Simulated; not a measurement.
# Ru6Zn8Na2, BLYP: a self-consistent calculation at fixed positions

Program: an electronic-structure code (development build), plane waves with its own PAW datasets. The cell is a known structure type with other elements put in, then strained and with its atoms displaced. It was generated, and needn't be a real material.

## Input

Lengths are in Å, energies in eV and positions fractional. Keys for the starting density, mixing and convergence are left out.

```yaml
crystal:
  lattice:
    - [4.049108, -0.010951, 0.061126]
    - [2.015066, 3.497563, 0.014588]
    - [0.322671, -0.097371, 21.680849]
  atoms:
    - { symbol: Ru, position: [0.672083, 0.673882, 0.748225] }
    - { symbol: Ru, position: [0.366249, 0.323288, 0.25015] }
    - { symbol: Ru, position: [0.653751, 0.691292, 0.0856] }
    - { symbol: Ru, position: [0.307864, 0.326507, 0.58915] }
    - { symbol: Ru, position: [0.665458, 0.655553, 0.416928] }
    - { symbol: Ru, position: [0.32339, 0.34429, 0.913135] }
    - { symbol: Zn, position: [0.653847, 0.698546, 0.611779] }
    - { symbol: Zn, position: [0.347864, 0.303248, 0.111272] }
    - { symbol: Zn, position: [0.675535, 0.688694, 0.887398] }
    - { symbol: Zn, position: [0.342345, 0.325686, 0.386214] }
    - { symbol: Zn, position: [0.689834, 0.661164, 0.197916] }
    - { symbol: Zn, position: [0.334619, 0.338885, 0.699533] }
    - { symbol: Zn, position: [0.685898, 0.653842, 0.304184] }
    - { symbol: Zn, position: [0.348561, 0.33574, 0.80445] }
    - { symbol: Na, position: [0.007938, 0.009476, 0.998455] }
    - { symbol: Na, position: [0.021459, 0.00278, 0.503554] }
kpoints:
  mp_grid: { grid: [5, 5, 1], shift: [0.5, 0.5, 0.0] }
magnetization:
  spin_polarized: false
scf:
  occupations: { method: fermi_dirac }
  lower_state_search: "off"
hamiltonian:
  pseudopotentials: { kind: paw }
  xc: blyp
basis:
  ecutwfc: 420
```

## Result

- Free energy: -64950.4598 eV per cell, -4059.4037 eV per atom (its zero depends on the PAW datasets)
- Energy extrapolated to zero smearing: -64950.0694 eV per cell
- Valence electrons: 210
- k-points at the start of the run: 13
- Spin: not polarised

Electrons near each atom are the smooth valence density's integral over a sphere (radii in Å: Ru 1.40, Zn 1.40, Na 1.40). The spheres may overlap, only waves up to 11 Å⁻¹ are summed, and the values aren't ionic charges.

| Atom | Electrons |
|---|---|
| Ru 1 | 15.00 |
| Ru 2 | 15.00 |
| Ru 3 | 15.17 |
| Ru 4 | 15.18 |
| Ru 5 | 15.09 |
| Ru 6 | 15.15 |
| Zn 7 | 11.65 |
| Zn 8 | 11.63 |
| Zn 9 | 11.56 |
| Zn 10 | 11.49 |
| Zn 11 | 11.52 |
| Zn 12 | 11.60 |
| Zn 13 | 11.50 |
| Zn 14 | 11.57 |
| Na 15 | 8.39 |
| Na 16 | 8.39 |

Long-wave Fourier components of the smooth valence density, as its integral over the cell times exp(-iG·r), in electrons:

| h k l | d, Å | Re | Im |
|---|---|---|---|
| 0 0 1 | 21.673 | 0.02 | 0.90 |
| 0 0 2 | 10.836 | -13.8 | -0.20 |
| 0 0 3 | 7.224 | 0.56 | 0.56 |
| 0 0 4 | 5.418 | -17.5 | -0.16 |
| 0 0 5 | 4.335 | -1.10 | -0.80 |
| 0 0 6 | 3.612 | -54.6 | -0.61 |
| 1 0 0 | 3.513 | -55.4 | 0.73 |
| 0 1 0 | 3.503 | -50.0 | -0.09 |
| 1 1 0 | 3.497 | -59.2 | 0.64 |
| 1 0 1 | 3.484 | 11.7 | 2.30 |
| 1 1 1 | 3.464 | -10.9 | 0.99 |
| 0 1 -1 | 3.463 | -5.75 | -0.18 |
| 0 1 1 | 3.453 | 8.98 | 0.38 |
| 1 0 -1 | 3.451 | -13.5 | -0.82 |

This state isn't known to be the ground state.
